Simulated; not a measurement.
# Li2La2Ti2O8, PBE: a self-consistent calculation at fixed positions

Program: an electronic-structure code (development build), plane waves with its own PAW datasets. The cell is disordered. It was generated, and needn't be a real material.

## Input

Lengths are in Å, energies in eV and positions fractional. Keys for the starting density, mixing and convergence are left out.

```yaml
crystal:
  lattice:
    - [6.055425, 0.402881, 0.306399]
    - [-0.166992, 5.512309, 0.846464]
    - [-0.660972, -0.824204, 5.269788]
  atoms:
    - { symbol: Li, position: [0.965906, 0.780861, 0.32903] }
    - { symbol: Li, position: [0.589484, 0.279354, 0.199278] }
    - { symbol: La, position: [0.218971, 0.338211, 0.505051] }
    - { symbol: La, position: [0.486181, 0.783397, 0.248428] }
    - { symbol: Ti, position: [0.225952, 0.837129, 0.735908] }
    - { symbol: Ti, position: [0.769996, 0.681597, 0.748312] }
    - { symbol: O, position: [0.060531, 0.040997, 0.05284] }
    - { symbol: O, position: [0.537553, 0.04302, 0.62954] }
    - { symbol: O, position: [0.794378, 0.975461, 0.033148] }
    - { symbol: O, position: [0.801808, 0.098345, 0.70146] }
    - { symbol: O, position: [0.89435, 0.138493, 0.295469] }
    - { symbol: O, position: [0.074332, 0.525769, 0.091081] }
    - { symbol: O, position: [0.397912, 0.150774, 0.905956] }
    - { symbol: O, position: [0.801992, 0.343787, 0.523938] }
kpoints:
  mp_grid: { grid: [3, 3, 4], shift: [0.5, 0.5, 0.0] }
magnetization:
  spin_polarized: false
scf:
  occupations: { method: fermi_dirac }
  lower_state_search: "off"
hamiltonian:
  pseudopotentials: { kind: paw }
  xc: pbe
basis:
  ecutwfc: 420
```

## Result

- Free energy: -22432.1940 eV per cell, -1602.2996 eV per atom (its zero depends on the PAW datasets)
- Energy extrapolated to zero smearing: -22432.0225 eV per cell
- Valence electrons: 100
- k-points at the start of the run: 19
- Spin: not polarised

Electrons near each atom are the smooth valence density's integral over a sphere (radii in Å: Li 1.40, La 1.40, Ti 1.40, O 0.95). The spheres may overlap, only waves up to 11 Å⁻¹ are summed, and the values aren't ionic charges.

| Atom | Electrons |
|---|---|
| Li 1 | 3.46 |
| Li 2 | 3.18 |
| La 3 | 8.31 |
| La 4 | 8.36 |
| Ti 5 | 10.80 |
| Ti 6 | 10.69 |
| O 7 | 5.44 |
| O 8 | 5.55 |
| O 9 | 5.55 |
| O 10 | 5.45 |
| O 11 | 5.52 |
| O 12 | 5.46 |
| O 13 | 5.51 |
| O 14 | 5.53 |

Long-wave Fourier components of the smooth valence density, as the integral over the cell of the density times exp(-iG·r), in electrons:

| h k l | d, Å | Re | Im |
|---|---|---|---|
| 1 0 0 | 6.050 | 6.46 | 5.57 |
| 0 1 0 | 5.574 | 17.2 | 1.30 |
| 0 0 1 | 5.356 | -1.57 | 9.82 |
| 1 1 0 | 4.191 | -2.28 | 0.66 |
| 1 0 -1 | 4.187 | 4.61 | 1.40 |
| 1 -1 0 | 4.013 | -5.63 | 4.29 |
| 0 1 1 | 3.871 | 0.86 | 11.2 |
| 1 0 1 | 3.854 | 2.33 | -7.10 |
| 0 1 -1 | 3.853 | 13.6 | 0.87 |
| 1 1 -1 | 3.391 | -0.91 | 11.2 |
| 1 -1 -1 | 3.306 | -8.00 | -0.22 |
| 1 1 1 | 3.217 | -1.16 | -0.88 |
| 1 -1 1 | 3.125 | 20.7 | -4.84 |
| 2 0 0 | 3.025 | -9.76 | 5.41 |

This state isn't known to be the ground state.
